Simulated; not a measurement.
# Si4Ce2Mn2, PBE: a self-consistent calculation at fixed positions

Program: an electronic-structure code (development build), plane waves with its own PAW datasets. The cell is strained, with displaced atoms. It was generated, and needn't be a real material.

## Input

Lengths are in Å, energies in eV and positions fractional. Keys for the starting density, mixing and convergence are left out.

```yaml
crystal:
  lattice:
    - [4.061426, 0.075414, 0.053901]
    - [1.870002, -8.665898, 0.064649]
    - [-0.052894, 0.017359, -4.026525]
  atoms:
    - { symbol: Si, position: [0.478125, 0.070434, 0.770052] }
    - { symbol: Si, position: [0.52451, 0.917595, 0.220471] }
    - { symbol: Ce, position: [0.988795, 0.793726, 0.715238] }
    - { symbol: Ce, position: [0.856677, 0.227101, 0.197916] }
    - { symbol: Si, position: [0.369599, 0.342138, 0.73036] }
    - { symbol: Si, position: [0.606452, 0.664198, 0.221452] }
    - { symbol: Mn, position: [0.726203, 0.512342, 0.719996] }
    - { symbol: Mn, position: [0.252156, 0.516025, 0.247542] }
kpoints:
  mp_grid: { grid: [5, 2, 5], shift: [0.0, 0.5, 0.0] }
magnetization:
  spin_polarized: true
scf:
  occupations: { method: fermi_dirac }
hamiltonian:
  pseudopotentials: { kind: paw }
  xc: pbe
basis:
  ecutwfc: 420
```

## Result

- Free energy: -23495.0016 eV per cell, -2936.8752 eV per atom (its zero depends on the PAW datasets)
- Energy extrapolated to zero smearing: -23494.8170 eV per cell
- Valence electrons: 70
- k-points at the start of the run: 25
- Spin: collinear
- Total spin moment of the cell: about 3.1 μB

Electrons near each atom are the smooth valence density's integral over a sphere (radii in Å: Si 1.40, Ce 1.40, Mn 1.40). The spheres may overlap, only waves up to 11 Å⁻¹ are summed, and the values aren't ionic charges. The spin moments are the program's own, from other spheres that don't overlap.

| Atom | Electrons | Spin moment, μB |
|---|---|---|
| Si 1 | 3.61 | 0.00 |
| Si 2 | 3.72 | 0.00 |
| Ce 3 | 9.49 | -0.23 |
| Ce 4 | 9.42 | -0.34 |
| Si 5 | 3.72 | -0.05 |
| Si 6 | 4.04 | -0.04 |
| Mn 7 | 14.71 | 1.78 |
| Mn 8 | 14.72 | 1.83 |

Long-wave Fourier components of the smooth valence density, as its integral over the cell times exp(-iG·r), in electrons:

| h k l | d, Å | Re | Im |
|---|---|---|---|
| 0 1 0 | 8.699 | -21.6 | 2.58 |
| 0 2 0 | 4.349 | 11.7 | -2.38 |
| 0 0 1 | 4.025 | -0.59 | 0.03 |
| 1 0 0 | 3.985 | 2.13 | 5.57 |
| 1 1 0 | 3.920 | 5.04 | 3.04 |
| 0 1 -1 | 3.666 | 9.09 | -3.92 |
| 0 1 1 | 3.640 | -4.26 | -1.90 |
| 1 -1 0 | 3.385 | 0.23 | -0.53 |
| 1 2 0 | 3.268 | -8.22 | -2.25 |
| 0 2 -1 | 2.968 | 1.94 | -1.35 |
| 0 2 1 | 2.941 | -6.22 | -0.40 |
| 0 3 0 | 2.900 | -22.2 | 6.31 |
| 1 0 -1 | 2.867 | 15.5 | -1.22 |
| 1 1 -1 | 2.848 | -11.0 | 3.34 |

This state isn't known to be the ground state. An open f shell has many self-consistent states, and a run often ends in a higher one.
